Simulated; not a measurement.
# Li2La2Sb4, r2SCAN: a self-consistent calculation at fixed positions

Program: an electronic-structure code (development build), plane waves with its own PAW datasets. The cell is a known structure type with other elements put in, at an estimated volume. It was generated, and needn't be a real material.

## Input

Lengths are in Å, energies in eV and positions fractional. Keys for the starting density, mixing and convergence are left out.

```yaml
crystal:
  lattice:
    - [4.232165, 0.0, 0.0]
    - [0.0, 4.232165, 0.0]
    - [0.0, 0.0, 10.473129]
  atoms:
    - { symbol: Li, position: [0.75, 0.25, 0.0] }
    - { symbol: Li, position: [0.25, 0.75, 0.0] }
    - { symbol: La, position: [0.25, 0.25, 0.7651] }
    - { symbol: La, position: [0.75, 0.75, 0.2349] }
    - { symbol: Sb, position: [0.25, 0.25, 0.322] }
    - { symbol: Sb, position: [0.75, 0.75, 0.678] }
    - { symbol: Sb, position: [0.75, 0.25, 0.5] }
    - { symbol: Sb, position: [0.25, 0.75, 0.5] }
kpoints:
  mp_grid: { grid: [4, 4, 2], shift: [0.5, 0.5, 0.0] }
magnetization:
  spin_polarized: false
scf:
  occupations: { method: fermi_dirac }
  lower_state_search: "off"
hamiltonian:
  pseudopotentials: { kind: paw }
  xc: r2scan
basis:
  ecutwfc: 500
```

## Result

- Free energy: -38933.3846 eV per cell, -4866.6731 eV per atom (its zero depends on the PAW datasets)
- Energy extrapolated to zero smearing: -38933.3139 eV per cell
- Valence electrons: 88
- k-points at the start of the run: 6
- Spin: not polarised

Electrons near each atom are the smooth valence density's integral over a sphere (radii in Å: Li 1.40, La 1.40, Sb 1.40). The spheres may overlap, only waves up to 11 Å⁻¹ are summed, and the values aren't ionic charges.

| Atom | Electrons |
|---|---|
| Li 1 | 2.55 |
| Li 2 | 2.55 |
| La 3 | 8.33 |
| La 4 | 8.33 |
| Sb 5 | 13.46 |
| Sb 6 | 13.46 |
| Sb 7 | 13.40 |
| Sb 8 | 13.40 |

Long-wave Fourier components of the smooth valence density, as its integral over the cell times exp(-iG·r), in electrons:

| h k l | d, Å | Re | Im |
|---|---|---|---|
| 0 0 1 | 10.473 | -33.4 | 0.00 |
| 0 0 2 | 5.237 | -0.94 | 0.00 |
| 0 1 1 | 3.924 | -7.91 | 0.00 |
| 0 1 -1 | 3.924 | 7.91 | 0.00 |
| 1 0 1 | 3.924 | -7.91 | 0.00 |
| 1 0 -1 | 3.924 | 7.91 | 0.00 |
| 0 0 3 | 3.491 | 0.97 | 0.00 |
| 0 1 2 | 3.292 | 16.6 | 0.00 |
| 0 1 -2 | 3.292 | -16.6 | 0.00 |
| 1 0 2 | 3.292 | 16.6 | 0.00 |
| 1 0 -2 | 3.292 | -16.6 | 0.00 |
| 1 1 0 | 2.993 | -4.31 | 0.00 |
| 1 -1 0 | 2.993 | 4.31 | 0.00 |
| 1 1 1 | 2.877 | -6.92 | 0.00 |

This state isn't known to be the ground state.
